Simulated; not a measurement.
# Pt4As8, a composed functional: a self-consistent calculation at fixed positions

Program: an electronic-structure code (development build), plane waves with its own PAW datasets. The cell is a slab in vacuum. It was generated, and needn't be a real material.

## Input

Lengths are in Å, energies in eV and positions fractional. Keys for the starting density, mixing and convergence are left out.

```yaml
crystal:
  lattice:
    - [5.902641, 0.0, 0.0]
    - [0.01085, 5.923008, 0.0]
    - [0.0, 0.0, 14.317952]
  atoms:
    - { symbol: Pt, position: [0.007336, 0.013598, 0.184419] }
    - { symbol: Pt, position: [0.504152, 0.512403, 0.183439] }
    - { symbol: Pt, position: [0.985798, 0.510054, 0.390856] }
    - { symbol: Pt, position: [0.497887, 0.021993, 0.387038] }
    - { symbol: As, position: [0.379911, 0.390661, 0.34531] }
    - { symbol: As, position: [0.893136, 0.113977, 0.020158] }
    - { symbol: As, position: [0.613783, 0.881211, 0.22608] }
    - { symbol: As, position: [0.11086, 0.619741, 0.137908] }
    - { symbol: As, position: [0.605183, 0.616154, 0.026469] }
    - { symbol: As, position: [0.112279, 0.89519, 0.337343] }
    - { symbol: As, position: [0.388353, 0.133276, 0.139047] }
    - { symbol: As, position: [0.888027, 0.389229, 0.231422] }
kpoints:
  mp_grid: { grid: [3, 3, 1], shift: [0.5, 0.0, 0.0] }
magnetization:
  spin_polarized: false
scf:
  occupations: { method: gaussian, width: 0.0113 }
  lower_state_search: "off"
hamiltonian:
  pseudopotentials: { kind: paw }
  xc: { exchange: { pbe: 0.41, rpw86: 0.59 }, correlation: pbe }
basis:
  ecutwfc: 420
```

## Result

- Free energy: -89275.3328 eV per cell, -7439.6111 eV per atom (its zero depends on the PAW datasets)
- Energy extrapolated to zero smearing: -89275.3320 eV per cell
- Valence electrons: 192
- k-points at the start of the run: 5
- Spin: not polarised

Electrons near each atom are the smooth valence density's integral over a sphere (radii in Å: Pt 1.40, As 1.40). The spheres may overlap, only waves up to 11 Å⁻¹ are summed, and the values aren't ionic charges.

| Atom | Electrons |
|---|---|
| Pt 1 | 17.36 |
| Pt 2 | 17.40 |
| Pt 3 | 16.87 |
| Pt 4 | 16.91 |
| As 5 | 14.07 |
| As 6 | 13.64 |
| As 7 | 14.34 |
| As 8 | 14.17 |
| As 9 | 13.72 |
| As 10 | 14.07 |
| As 11 | 14.22 |
| As 12 | 14.38 |

Long-wave Fourier components of the smooth valence density, as its integral over the cell times exp(-iG·r), in electrons:

| h k l | d, Å | Re | Im |
|---|---|---|---|
| 0 0 1 | 14.318 | 23.2 | -135 |
| 0 0 2 | 7.159 | -32.4 | -9.16 |
| 0 1 0 | 5.923 | -0.99 | -1.76 |
| 1 0 0 | 5.903 | 0.42 | -0.18 |
| 0 1 1 | 5.473 | -0.31 | 1.99 |
| 0 1 -1 | 5.473 | 1.15 | 0.61 |
| 1 0 1 | 5.457 | -8.09 | 15.7 |
| 1 0 -1 | 5.457 | 7.39 | 15.8 |
| 0 0 3 | 4.773 | 2.99 | -19.9 |
| 0 1 2 | 4.564 | 1.28 | 0.11 |
| 0 1 -2 | 4.564 | -3.05 | -1.61 |
| 1 0 2 | 4.554 | 6.24 | 10.1 |
| 1 0 -2 | 4.554 | -7.13 | 7.64 |
| 1 1 0 | 4.185 | 0.21 | -1.45 |

This state isn't known to be the ground state.
